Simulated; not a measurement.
# Ga8Hf4, r2SCAN: a self-consistent calculation at fixed positions

Program: an electronic-structure code (development build), plane waves with its own PAW datasets. The cell is strained, with displaced atoms. It was generated, and needn't be a real material.

## Input

Lengths are in Å, energies in eV and positions fractional. Keys for the starting density, mixing and convergence are left out.

```yaml
crystal:
  lattice:
    - [0.027829, 3.983855, 0.022767]
    - [4.089436, 0.027829, -0.09455]
    - [2.355952, 1.934248, -13.286806]
  atoms:
    - { symbol: Ga, position: [0.229233, 0.260045, 0.49992] }
    - { symbol: Ga, position: [0.014054, 0.487736, 0.995605] }
    - { symbol: Ga, position: [0.494911, 0.959965, 0.004731] }
    - { symbol: Ga, position: [0.75511, 0.754596, 0.499486] }
    - { symbol: Ga, position: [0.39942, 0.439884, 0.162803] }
    - { symbol: Ga, position: [0.15071, 0.689082, 0.667371] }
    - { symbol: Ga, position: [0.319966, 0.837637, 0.322979] }
    - { symbol: Ga, position: [0.589781, 0.576849, 0.82034] }
    - { symbol: Hf, position: [0.065261, 0.077514, 0.856547] }
    - { symbol: Hf, position: [0.842601, 0.330804, 0.349695] }
    - { symbol: Hf, position: [0.6923, 0.192129, 0.644082] }
    - { symbol: Hf, position: [0.94073, 0.922513, 0.142961] }
kpoints:
  mp_grid: { grid: [5, 5, 2], shift: [0.0, 0.0, 0.5] }
magnetization:
  spin_polarized: false
scf:
  occupations: { method: fermi_dirac }
  lower_state_search: "off"
hamiltonian:
  pseudopotentials: { kind: paw }
  xc: r2scan
basis:
  ecutwfc: 500
```

## Result

- Free energy: -93259.4470 eV per cell, -7771.6206 eV per atom (its zero depends on the PAW datasets)
- Energy extrapolated to zero smearing: -93259.3741 eV per cell
- Valence electrons: 208
- k-points at the start of the run: 25
- Spin: not polarised

Electrons near each atom are the smooth valence density's integral over a sphere (radii in Å: Ga 1.40, Hf 1.40). The spheres may overlap, only waves up to 11 Å⁻¹ are summed, and the values aren't ionic charges.

| Atom | Electrons |
|---|---|
| Ga 1 | 12.20 |
| Ga 2 | 12.22 |
| Ga 3 | 12.28 |
| Ga 4 | 12.19 |
| Ga 5 | 12.17 |
| Ga 6 | 12.12 |
| Ga 7 | 12.10 |
| Ga 8 | 12.10 |
| Hf 9 | 23.92 |
| Hf 10 | 23.92 |
| Hf 11 | 23.98 |
| Hf 12 | 24.01 |

Long-wave Fourier components of the smooth valence density, as its integral over the cell times exp(-iG·r), in electrons:

| h k l | d, Å | Re | Im |
|---|---|---|---|
| 0 0 1 | 13.240 | 1.13 | -0.34 |
| 0 0 2 | 6.620 | -2.44 | -2.68 |
| 0 0 3 | 4.413 | 1.25 | 0.51 |
| 0 1 1 | 4.066 | 22.0 | 20.3 |
| 0 1 0 | 4.011 | 15.3 | -15.5 |
| 1 0 0 | 3.946 | 27.5 | 15.6 |
| 1 0 1 | 3.932 | 9.82 | -21.6 |
| 0 1 2 | 3.774 | 12.4 | -8.00 |
| 1 0 -1 | 3.647 | 10.4 | -9.65 |
| 0 1 -1 | 3.645 | 6.48 | 10.1 |
| 1 0 2 | 3.615 | 7.86 | 8.52 |
| 0 0 4 | 3.310 | -40.9 | -5.05 |
| 0 1 3 | 3.309 | -4.11 | -5.88 |
| 1 0 -2 | 3.201 | -6.24 | -10.3 |

This state isn't known to be the ground state.
